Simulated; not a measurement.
# Tl2, a composed functional: a self-consistent calculation at fixed positions

Program: an electronic-structure code (development build), plane waves with its own PAW datasets. The system is an isolated atom, molecule or cluster in a periodic box.

## Input

Lengths are in Å, energies in eV and positions fractional. Keys for the starting density, mixing and convergence are left out.

```yaml
crystal:
  lattice:
    - [13.546498, 0.0, 0.0]
    - [0.0, 13.546498, 0.0]
    - [0.0, 0.0, 13.546498]
  atoms:
    - { symbol: Tl, position: [0.5, 0.5, 0.405962224], spin: 1.0 }
    - { symbol: Tl, position: [0.5, 0.5, 0.594037776], spin: 1.0 }
kpoints:
  mp_grid: { grid: [1, 1, 1], shift: [0, 0, 0] }
magnetization:
  spin_polarized: true
scf:
  occupations: { method: gaussian, width: 0.0172 }
hamiltonian:
  pseudopotentials: { kind: paw }
  xc:
    exchange: pbe
    correlation: pbe
    exx: { coeff: 0.266, omega: 0.148 }
basis:
  ecutwfc: 420
```

## Result

- Free energy: -22892.4486 eV per cell, -11446.2243 eV per atom (its zero depends on the PAW datasets)
- Valence electrons: 26
- k-points at the start of the run: 1
- Spin: collinear
- Total spin moment of the cell: about 2.0 μB

Electrons near each atom are the smooth valence density's integral over a sphere (radii in Å: Tl 1.40). The spheres may overlap, only waves up to 11 Å⁻¹ are summed, and the values aren't ionic charges. The spin moments are the program's own, from other spheres that don't overlap.

| Atom | Electrons | Spin moment, μB |
|---|---|---|
| Tl 1 | 11.27 | 0.10 |
| Tl 2 | 11.27 | 0.10 |

Long-wave Fourier components of the smooth valence density, as its integral over the cell times exp(-iG·r), in electrons:

| h k l | d, Å | Re | Im |
|---|---|---|---|
| 0 0 1 | 13.546 | -20.9 | 0.00 |
| 0 1 0 | 13.546 | -25.0 | 0.00 |
| 1 0 0 | 13.546 | -25.0 | 0.00 |
| 0 1 1 | 9.579 | 20.1 | 0.00 |
| 0 1 -1 | 9.579 | 20.1 | 0.00 |
| 1 0 1 | 9.579 | 20.1 | 0.00 |
| 1 0 -1 | 9.579 | 20.1 | 0.00 |
| 1 1 0 | 9.579 | 24.0 | 0.00 |
| 1 -1 0 | 9.579 | 24.0 | 0.00 |
| 1 1 1 | 7.821 | -19.4 | 0.00 |
| 1 1 -1 | 7.821 | -19.4 | 0.00 |
| 1 -1 1 | 7.821 | -19.4 | 0.00 |
| 1 -1 -1 | 7.821 | -19.4 | 0.00 |
| 0 0 2 | 6.773 | 8.82 | 0.00 |

This state isn't known to be the ground state.
